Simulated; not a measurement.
# La2Zn2S8, a composed functional: a self-consistent calculation at fixed positions

Program: an electronic-structure code (development build), plane waves with its own PAW datasets. The cell is a known structure type with other elements put in, then strained and with its atoms displaced. It was generated, and needn't be a real material.

## Input

Lengths are in Å, energies in eV and positions fractional. Keys for the starting density, mixing and convergence are left out.

```yaml
crystal:
  lattice:
    - [4.52525, 0.017864, -0.008391]
    - [2.231672, -7.769181, -0.124357]
    - [0.011673, -0.096471, -6.234525]
  atoms:
    - { symbol: La, position: [0.914613, 0.273234, 0.559499] }
    - { symbol: La, position: [0.164227, 0.68966, 0.053325] }
    - { symbol: Zn, position: [0.444457, 0.165119, 0.978371] }
    - { symbol: Zn, position: [0.596551, 0.858207, 0.504603] }
    - { symbol: S, position: [0.331152, 0.386298, 0.820811] }
    - { symbol: S, position: [0.661139, 0.618825, 0.312544] }
    - { symbol: S, position: [0.357407, 0.321068, 0.284969] }
    - { symbol: S, position: [0.640461, 0.663931, 0.800194] }
    - { symbol: S, position: [0.493485, 0.044737, 0.685233] }
    - { symbol: S, position: [0.554883, 0.959019, 0.179958] }
    - { symbol: S, position: [0.919189, 0.179122, 0.990958] }
    - { symbol: S, position: [0.075735, 0.832739, 0.506482] }
kpoints:
  mp_grid: { grid: [4, 3, 3], shift: [0.5, 0.5, 0.0] }
magnetization:
  spin_polarized: false
scf:
  occupations: { method: cold, width: 0.0111 }
  lower_state_search: "off"
hamiltonian:
  pseudopotentials: { kind: paw }
  xc: { exchange: r2scan, correlation: pbesol }
total_charge: 2
basis:
  ecutwfc: 500
```

## Result

- Free energy: -26501.0701 eV per cell, -2208.4225 eV per atom (its zero depends on the PAW datasets)
- Energy extrapolated to zero smearing: -26501.0700 eV per cell
- Valence electrons: 92
- k-points at the start of the run: 18
- Spin: not polarised

Electrons near each atom are the smooth valence density's integral over a sphere (radii in Å: La 1.40, Zn 1.40, S 1.32). The spheres may overlap, only waves up to 11 Å⁻¹ are summed, and the values aren't ionic charges.

| Atom | Electrons |
|---|---|
| La 1 | 8.12 |
| La 2 | 8.16 |
| Zn 3 | 12.92 |
| Zn 4 | 12.66 |
| S 5 | 5.54 |
| S 6 | 5.28 |
| S 7 | 5.25 |
| S 8 | 5.23 |
| S 9 | 5.85 |
| S 10 | 5.51 |
| S 11 | 5.31 |
| S 12 | 5.28 |

Long-wave Fourier components of the smooth valence density, as its integral over the cell times exp(-iG·r), in electrons:

| h k l | d, Å | Re | Im |
|---|---|---|---|
| 0 1 0 | 7.775 | 10.2 | -1.90 |
| 0 0 1 | 6.232 | 0.85 | 2.41 |
| 0 1 1 | 4.938 | 2.37 | -9.64 |
| 0 1 -1 | 4.791 | -9.14 | -12.3 |
| 1 0 0 | 4.354 | -18.4 | 1.15 |
| 1 1 0 | 4.336 | -16.6 | 3.66 |
| 0 2 0 | 3.888 | -17.2 | -1.63 |
| 1 1 1 | 3.580 | 4.55 | 12.6 |
| 1 0 -1 | 3.578 | -2.15 | -11.7 |
| 1 0 1 | 3.561 | -3.69 | -12.4 |
| 1 1 -1 | 3.539 | 0.78 | 14.4 |
| 1 -1 0 | 3.422 | -3.58 | 3.95 |
| 1 2 0 | 3.395 | -6.64 | 2.39 |
| 0 2 1 | 3.345 | -0.03 | -23.9 |

This state isn't known to be the ground state.
